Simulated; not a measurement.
# GeEu, a composed functional: a self-consistent calculation at fixed positions

Program: an electronic-structure code (development build), plane waves with its own PAW datasets. The cell is a known structure type with other elements put in, at an estimated volume. It was generated, and needn't be a real material.

## Input

Lengths are in Å, energies in eV and positions fractional. Keys for the starting density, mixing and convergence are left out.

```yaml
crystal:
  lattice:
    - [0.0, 2.994486, 2.994486]
    - [2.994486, 0.0, 2.994486]
    - [2.994486, 2.994486, 0.0]
  atoms:
    - { symbol: Ge, position: [0.5, 0.5, 0.5] }
    - { symbol: Eu, position: [0.0, 0.0, 0.0] }
kpoints:
  mp_grid: { grid: [5, 5, 5], shift: [0.0, 0.0, 0.0] }
magnetization:
  spin_polarized: false
scf:
  occupations: { method: fermi_dirac }
  lower_state_search: "off"
hamiltonian:
  pseudopotentials: { kind: paw }
  xc:
    exchange: { pbe: { weight: 1.0, kappa: 1.105, mu: 0.2649 } }
    correlation: { pbe: { weight: 1.0, beta: 0.0785 } }
basis:
  ecutwfc: 420
```

## Result

- Free energy: -13132.5369 eV per cell, -6566.2684 eV per atom (its zero depends on the PAW datasets)
- Energy extrapolated to zero smearing: -13132.1324 eV per cell
- Valence electrons: 31
- k-points at the start of the run: 10
- Spin: not polarised

Electrons near each atom are the smooth valence density's integral over a sphere (radii in Å: Ge 1.40, Eu 1.40). The spheres may overlap, only waves up to 11 Å⁻¹ are summed, and the values aren't ionic charges.

| Atom | Electrons |
|---|---|
| Ge 1 | 12.99 |
| Eu 2 | 14.71 |

Long-wave Fourier components of the smooth valence density, as its integral over the cell times exp(-iG·r), in electrons:

| h k l | d, Å | Re | Im |
|---|---|---|---|
| 0 0 1 | 3.458 | 0.29 | 0.00 |
| 0 1 0 | 3.458 | 0.29 | 0.00 |
| 1 0 0 | 3.458 | 0.29 | 0.00 |
| 1 1 1 | 3.458 | 0.29 | 0.00 |
| 0 1 1 | 2.994 | 19.2 | 0.00 |
| 1 0 1 | 2.994 | 19.2 | 0.00 |
| 1 1 0 | 2.994 | 19.2 | 0.00 |
| 1 2 1 | 2.117 | 14.0 | 0.00 |
| 2 1 1 | 2.117 | 14.0 | 0.00 |
| 0 1 -1 | 2.117 | 14.0 | 0.00 |
| 1 0 -1 | 2.117 | 14.0 | 0.00 |
| 1 1 2 | 2.117 | 14.0 | 0.00 |
| 1 -1 0 | 2.117 | 14.0 | 0.00 |
| 0 1 2 | 1.806 | -1.71 | 0.00 |

A later search on this cell and these settings reached a state 5.1 meV per atom lower, so the state above isn't the ground state.
